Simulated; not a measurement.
# ZrV, a composed functional: a self-consistent calculation at fixed positions

Program: an electronic-structure code (development build), plane waves with its own PAW datasets. The cell is a known structure type with other elements put in, at an estimated volume. It was generated, and needn't be a real material.

## Input

Lengths are in Å, energies in eV and positions fractional. Keys for the starting density, mixing and convergence are left out.

```yaml
crystal:
  lattice:
    - [3.1448636, 0.0, 0.0]
    - [0.0, 3.1448636, 0.0]
    - [0.0, 0.0, 3.1448636]
  atoms:
    - { symbol: Zr, position: [0.5, 0.5, 0.5] }
    - { symbol: V, position: [0.0, 0.0, 0.0], spin: 2.0 }
kpoints:
  mp_grid: { grid: [6, 6, 6], shift: [0, 0, 0] }
magnetization:
  spin_polarized: true
scf:
  occupations: { method: fermi_dirac }
hamiltonian:
  pseudopotentials: { kind: paw }
  xc: { exchange: pbesol, correlation: pbesol, exx: { coeff: 0.309 } }
basis:
  ecutwfc: 420
```

## Result

- Free energy: -7043.6088 eV per cell, -3521.8044 eV per atom (its zero depends on the PAW datasets)
- Energy extrapolated to zero smearing: -7043.6054 eV per cell
- Valence electrons: 25
- k-points at the start of the run: 20
- Spin: collinear
- Total spin moment of the cell: about 2.9 μB

Electrons near each atom are the smooth valence density's integral over a sphere (radii in Å: Zr 1.40, V 1.40). The spheres may overlap, only waves up to 11 Å⁻¹ are summed, and the values aren't ionic charges. The spin moments are the program's own, from other spheres that don't overlap.

| Atom | Electrons | Spin moment, μB |
|---|---|---|
| Zr 1 | 10.44 | 0.12 |
| V 2 | 12.56 | 2.23 |

Long-wave Fourier components of the smooth valence density, as its integral over the cell times exp(-iG·r), in electrons:

| h k l | d, Å | Re | Im |
|---|---|---|---|
| 0 0 1 | 3.145 | 2.40 | 0.00 |
| 0 1 0 | 3.145 | 2.40 | 0.00 |
| 1 0 0 | 3.145 | 2.40 | 0.00 |
| 0 1 1 | 2.224 | 10.2 | 0.00 |
| 0 1 -1 | 2.224 | 10.2 | 0.00 |
| 1 0 1 | 2.224 | 10.2 | 0.00 |
| 1 0 -1 | 2.224 | 10.2 | 0.00 |
| 1 1 0 | 2.224 | 10.2 | 0.00 |
| 1 -1 0 | 2.224 | 10.2 | 0.00 |
| 1 1 1 | 1.816 | 2.46 | 0.00 |
| 1 1 -1 | 1.816 | 2.46 | 0.00 |
| 1 -1 1 | 1.816 | 2.46 | 0.00 |
| 1 -1 -1 | 1.816 | 2.46 | 0.00 |
| 0 0 2 | 1.572 | 5.81 | 0.00 |

This state isn't known to be the ground state.
